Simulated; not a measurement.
# Ba3AsS3, B3LYP5: a self-consistent calculation at fixed positions

Program: an electronic-structure code (development build), plane waves with its own PAW datasets. The cell is a known structure type with other elements put in, at an estimated volume. It was generated, and needn't be a real material.

## Input

Lengths are in Å, energies in eV and positions fractional. Keys for the starting density, mixing and convergence are left out.

```yaml
crystal:
  lattice:
    - [6.37418, 0.0, 0.0]
    - [-1.743054, 6.131222, 0.0]
    - [-1.743054, -2.30766, 5.680372]
  atoms:
    - { symbol: Ba, position: [0.9957, 0.9957, 0.6088] }
    - { symbol: Ba, position: [0.6088, 0.9957, 0.9957] }
    - { symbol: Ba, position: [0.9957, 0.6088, 0.9957] }
    - { symbol: As, position: [0.4458, 0.4458, 0.4458] }
    - { symbol: S, position: [0.431, 0.431, 0.067] }
    - { symbol: S, position: [0.067, 0.431, 0.431] }
    - { symbol: S, position: [0.431, 0.067, 0.431] }
kpoints:
  mp_grid: { grid: [2, 2, 2], shift: [0, 0, 0] }
magnetization:
  spin_polarized: false
scf:
  occupations: { method: fermi_dirac }
hamiltonian:
  pseudopotentials: { kind: paw }
  xc: b3lyp5
basis:
  ecutwfc: 420
```

## Result

The hybrid ran on the mesh above. Its free energy and density were then corrected to a 3×3×3 mesh, by adding the change that a BLYP run showed between the two meshes.

- Free energy: -25462.1761 eV per cell, -3637.4537 eV per atom (its zero depends on the PAW datasets)
- Valence electrons: 63
- k-points at the start of the run: 4
- Spin: not polarised

Electrons near each atom are the smooth valence density's integral over a sphere (radii in Å: Ba 1.40, As 1.40, S 1.32). The spheres may overlap, only waves up to 11 Å⁻¹ are summed, and the values aren't ionic charges.

| Atom | Electrons |
|---|---|
| Ba 1 | 7.36 |
| Ba 2 | 7.36 |
| Ba 3 | 7.36 |
| As 4 | 13.99 |
| S 5 | 5.31 |
| S 6 | 5.31 |
| S 7 | 5.31 |

Long-wave Fourier components of the smooth valence density, as its integral over the cell times exp(-iG·r), in electrons:

| h k l | d, Å | Re | Im |
|---|---|---|---|
| 0 1 0 | 5.680 | -8.18 | -5.73 |
| 0 0 1 | 5.680 | -8.18 | -5.73 |
| 1 0 0 | 5.680 | -8.18 | -5.73 |
| 0 1 -1 | 5.086 | 7.99 | 0.00 |
| 1 -1 0 | 5.086 | 7.99 | 0.00 |
| 1 0 -1 | 5.086 | 7.99 | 0.00 |
| 1 1 -1 | 3.789 | -13.9 | -0.26 |
| 1 -1 1 | 3.789 | -13.9 | -0.26 |
| 1 -1 -1 | 3.789 | -13.9 | 0.26 |
| 0 1 1 | 3.424 | 1.52 | 14.4 |
| 1 1 0 | 3.424 | 1.52 | 14.4 |
| 1 0 1 | 3.424 | 1.52 | 14.4 |
| 0 2 -1 | 3.039 | -10.5 | -4.83 |
| 1 -2 0 | 3.039 | -10.5 | 4.83 |

This state isn't known to be the ground state.
